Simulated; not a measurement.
# Co4La2Au2, PBEsol with spin-orbit coupling: a self-consistent calculation at fixed positions

Program: an electronic-structure code (development build), plane waves with its own PAW datasets. The cell is a known structure type with other elements put in, at an estimated volume. It was generated, and needn't be a real material.

## Input

Lengths are in Å, energies in eV and positions fractional. Keys for the starting density, mixing and convergence are left out.

```yaml
crystal:
  lattice:
    - [3.92531, 0.0, 0.0]
    - [0.0, 3.92531, 0.0]
    - [0.0, 0.0, 8.436487]
  atoms:
    - { symbol: Co, position: [0.25, 0.25, 0.818] }
    - { symbol: Co, position: [0.75, 0.75, 0.182] }
    - { symbol: La, position: [0.75, 0.75, 0.7622] }
    - { symbol: La, position: [0.25, 0.25, 0.2378] }
    - { symbol: Co, position: [0.75, 0.25, 0.5] }
    - { symbol: Co, position: [0.25, 0.75, 0.5] }
    - { symbol: Au, position: [0.75, 0.25, 0.0] }
    - { symbol: Au, position: [0.25, 0.75, 0.0] }
kpoints:
  mp_grid: { grid: [5, 5, 2], shift: [0.0, 0.0, 0.5] }
magnetization:
  noncollinear: true
  spin_orbit: true
scf:
  occupations: { method: cold, width: 0.1021 }
hamiltonian:
  pseudopotentials: { kind: paw_fr }
  xc: pbesol
basis:
  ecutwfc: 420
```

## Result

- Free energy: -58788.3212 eV per cell, -7348.5402 eV per atom (its zero depends on the PAW datasets)
- Energy extrapolated to zero smearing: -58788.3224 eV per cell
- Valence electrons: 128
- k-points at the start of the run: 6
- Spin: spinor wavefunctions, with every site's spin moment under 0.01 μB

Electrons near each atom are the smooth valence density's integral over a sphere (radii in Å: Co 1.39, La 1.40, Au 1.40). The spheres may overlap, only waves up to 11 Å⁻¹ are summed, and the values aren't ionic charges.

| Atom | Electrons |
|---|---|
| Co 1 | 16.99 |
| Co 2 | 16.99 |
| La 3 | 8.62 |
| La 4 | 8.62 |
| Co 5 | 16.26 |
| Co 6 | 16.26 |
| Au 7 | 18.45 |
| Au 8 | 18.45 |

Long-wave Fourier components of the smooth valence density, as its integral over the cell times exp(-iG·r), in electrons:

| h k l | d, Å | Re | Im |
|---|---|---|---|
| 0 0 1 | 8.437 | 17.9 | 0.00 |
| 0 0 2 | 4.218 | 26.5 | 0.00 |
| 0 1 1 | 3.559 | 14.4 | 0.00 |
| 0 1 -1 | 3.559 | -14.4 | 0.00 |
| 1 0 1 | 3.559 | 14.4 | 0.00 |
| 1 0 -1 | 3.559 | -14.4 | 0.00 |
| 0 1 2 | 2.874 | 17.4 | 0.00 |
| 0 1 -2 | 2.874 | -17.4 | 0.00 |
| 1 0 2 | 2.874 | 17.4 | 0.00 |
| 1 0 -2 | 2.874 | -17.4 | 0.00 |
| 0 0 3 | 2.812 | -27.5 | 0.00 |
| 1 1 0 | 2.776 | 14.5 | 0.00 |
| 1 -1 0 | 2.776 | -14.5 | 0.00 |
| 1 1 1 | 2.637 | -13.1 | 0.00 |

A later search on this cell and these settings reached a state 65 meV per atom lower, so the state above isn't the ground state.
